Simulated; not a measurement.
# Eu4F4H4, PBE +U: a self-consistent calculation at fixed positions

Program: an electronic-structure code (development build), plane waves with its own PAW datasets. The cell is a known structure type with other elements put in, at an estimated volume. It was generated, and needn't be a real material.

## Input

Lengths are in Å, energies in eV and positions fractional. Keys for the starting density, mixing and convergence are left out.

```yaml
crystal:
  lattice:
    - [-6.78638043, -3.09642719, 3.03932039]
    - [0.0, 0.0, 6.07864079]
    - [-6.78638043, 3.09642719, 3.03932039]
  atoms:
    - { symbol: Eu, position: [0.25, 0.25166, 0.25] }
    - { symbol: Eu, position: [0.75, 0.75166, 0.75] }
    - { symbol: Eu, position: [0.0, 0.50166, 0.0] }
    - { symbol: Eu, position: [0.5, 0.00166, 0.5] }
    - { symbol: F, position: [0.36329, 0.11205, 0.88671] }
    - { symbol: F, position: [0.86329, 0.61205, 0.38671] }
    - { symbol: F, position: [0.13671, 0.86205, 0.61329] }
    - { symbol: F, position: [0.63671, 0.36205, 0.11329] }
    - { symbol: H, position: [0.3002, 0.68329, 0.4498] }
    - { symbol: H, position: [0.8002, 0.18329, 0.9498] }
    - { symbol: H, position: [0.1998, 0.93329, 0.0502] }
    - { symbol: H, position: [0.6998, 0.43329, 0.5502] }
kpoints:
  mp_grid: { grid: [3, 3, 3], shift: [0.0, 0.0, 0.0] }
magnetization:
  spin_polarized: true
scf:
  occupations: { method: fermi_dirac }
hamiltonian:
  pseudopotentials: { kind: paw }
  xc: pbe
  hubbard: { projectors: atomic, sites: [{ species: Eu, l: f, u_eff: 3.25 }] }
basis:
  ecutwfc: 420
```

## Result

- Free energy: -38362.0989 eV per cell, -3196.8416 eV per atom (its zero depends on the PAW datasets)
- Energy extrapolated to zero smearing: -38362.0227 eV per cell
- Valence electrons: 100
- k-points at the start of the run: 8
- Spin: collinear
- Total spin moment of the cell: about 28.9 μB

Electrons near each atom are the smooth valence density's integral over a sphere (radii in Å: Eu 1.40, F 0.96, H 0.66). The spheres may overlap, only waves up to 11 Å⁻¹ are summed, and the values aren't ionic charges. The spin moments are the program's own, from other spheres that don't overlap.

| Atom | Electrons | Spin moment, μB |
|---|---|---|
| Eu 1 | 14.76 | 6.91 |
| Eu 2 | 14.76 | 6.91 |
| Eu 3 | 14.76 | 6.91 |
| Eu 4 | 14.76 | 6.91 |
| F 5 | 6.66 | -0.01 |
| F 6 | 6.66 | -0.01 |
| F 7 | 6.66 | -0.01 |
| F 8 | 6.66 | -0.01 |
| H 9 | 0.50 | -0.04 |
| H 10 | 0.50 | -0.04 |
| H 11 | 0.50 | -0.04 |
| H 12 | 0.50 | -0.04 |

Long-wave Fourier components of the smooth valence density, as its integral over the cell times exp(-iG·r), in electrons:

| h k l | d, Å | Re | Im |
|---|---|---|---|
| 0 1 1 | 4.338 | -46.6 | -2.23 |
| 1 1 0 | 4.338 | -46.6 | -2.23 |
| 0 1 -1 | 3.655 | 3.14 | -24.1 |
| 1 -1 0 | 3.655 | -3.14 | -24.1 |
| 2 1 1 | 3.655 | -3.14 | 24.1 |
| 1 1 2 | 3.655 | 3.14 | -24.1 |
| 2 0 2 | 3.393 | 16.5 | 0.00 |
| 1 0 -1 | 3.096 | 20.2 | 0.00 |
| 1 2 1 | 3.039 | 20.2 | -5.74 |
| 2 0 0 | 2.817 | -4.82 | 0.00 |
| 0 0 2 | 2.817 | 4.82 | 0.00 |
| 1 -1 2 | 2.673 | -37.3 | -2.45 |
| 2 1 3 | 2.673 | -37.3 | 2.45 |
| 2 -1 1 | 2.673 | -37.3 | -2.45 |

This state isn't known to be the ground state.
